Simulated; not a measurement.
# P2Li6, PBE: a self-consistent calculation at fixed positions

Program: an electronic-structure code (development build), plane waves with its own PAW datasets. The cell is a known structure type with other elements put in, at an estimated volume. It was generated, and needn't be a real material.

## Input

Lengths are in Å, energies in eV and positions fractional. Keys for the starting density, mixing and convergence are left out.

```yaml
crystal:
  lattice:
    - [2.160171, 3.741523, 0.0]
    - [-2.160171, 3.741523, 0.0]
    - [0.0, 0.0, 7.691332]
  atoms:
    - { symbol: P, position: [0.3333, 0.3334, 0.25], spin: 0.125 }
    - { symbol: P, position: [0.6666, 0.6667, 0.75], spin: 0.125 }
    - { symbol: Li, position: [0.0, 0.0, 0.25], spin: 0.125 }
    - { symbol: Li, position: [0.0, 0.0, 0.75], spin: 0.125 }
    - { symbol: Li, position: [0.3333, 0.3334, 0.597], spin: 0.125 }
    - { symbol: Li, position: [0.6666, 0.6667, 0.097], spin: 0.125 }
    - { symbol: Li, position: [0.3333, 0.3334, 0.903], spin: 0.125 }
    - { symbol: Li, position: [0.6667, 0.6667, 0.403], spin: 0.125 }
kpoints:
  mp_grid: { grid: [5, 5, 3], shift: [0.0, 0.0, 0.0] }
magnetization:
  spin_polarized: true
scf:
  occupations: { method: fermi_dirac, width: 0.0214 }
hamiltonian:
  pseudopotentials: { kind: paw }
  xc: pbe
basis:
  ecutwfc: 420
total_charge: 1.0
```

## Result

- Free energy: -2747.5627 eV per cell, -343.4453 eV per atom (its zero depends on the PAW datasets)
- Energy extrapolated to zero smearing: -2747.5599 eV per cell
- Valence electrons: 27
- k-points at the start of the run: 38
- Spin: collinear, with every site's spin moment under 0.01 μB

Electrons near each atom are the smooth valence density's integral over a sphere (radii in Å: P 1.39, Li 1.40). The spheres may overlap, only waves up to 11 Å⁻¹ are summed, and the values aren't ionic charges.

| Atom | Electrons |
|---|---|
| P 1 | 4.29 |
| P 2 | 4.29 |
| Li 3 | 2.79 |
| Li 4 | 2.79 |
| Li 5 | 2.64 |
| Li 6 | 2.64 |
| Li 7 | 2.64 |
| Li 8 | 2.64 |

Long-wave Fourier components of the smooth valence density, as its integral over the cell times exp(-iG·r), in electrons:

| h k l | d, Å | Re | Im |
|---|---|---|---|
| 0 0 2 | 3.846 | -6.96 | 0.00 |
| 0 1 0 | 3.741 | -2.74 | 0.00 |
| 1 0 0 | 3.741 | -2.74 | 0.00 |
| 1 1 0 | 3.741 | -2.74 | 0.00 |
| 0 1 1 | 3.365 | -0.03 | 0.00 |
| 0 1 -1 | 3.365 | 0.03 | 0.00 |
| 1 0 1 | 3.365 | -0.03 | 0.00 |
| 1 0 -1 | 3.365 | 0.02 | 0.00 |
| 1 1 1 | 3.365 | 0.03 | 0.00 |
| 1 1 -1 | 3.365 | -0.03 | 0.00 |
| 0 1 2 | 2.682 | -3.44 | 0.00 |
| 0 1 -2 | 2.682 | -3.44 | 0.00 |
| 1 0 2 | 2.682 | -3.44 | 0.00 |
| 1 0 -2 | 2.682 | -3.44 | 0.00 |

This state isn't known to be the ground state.
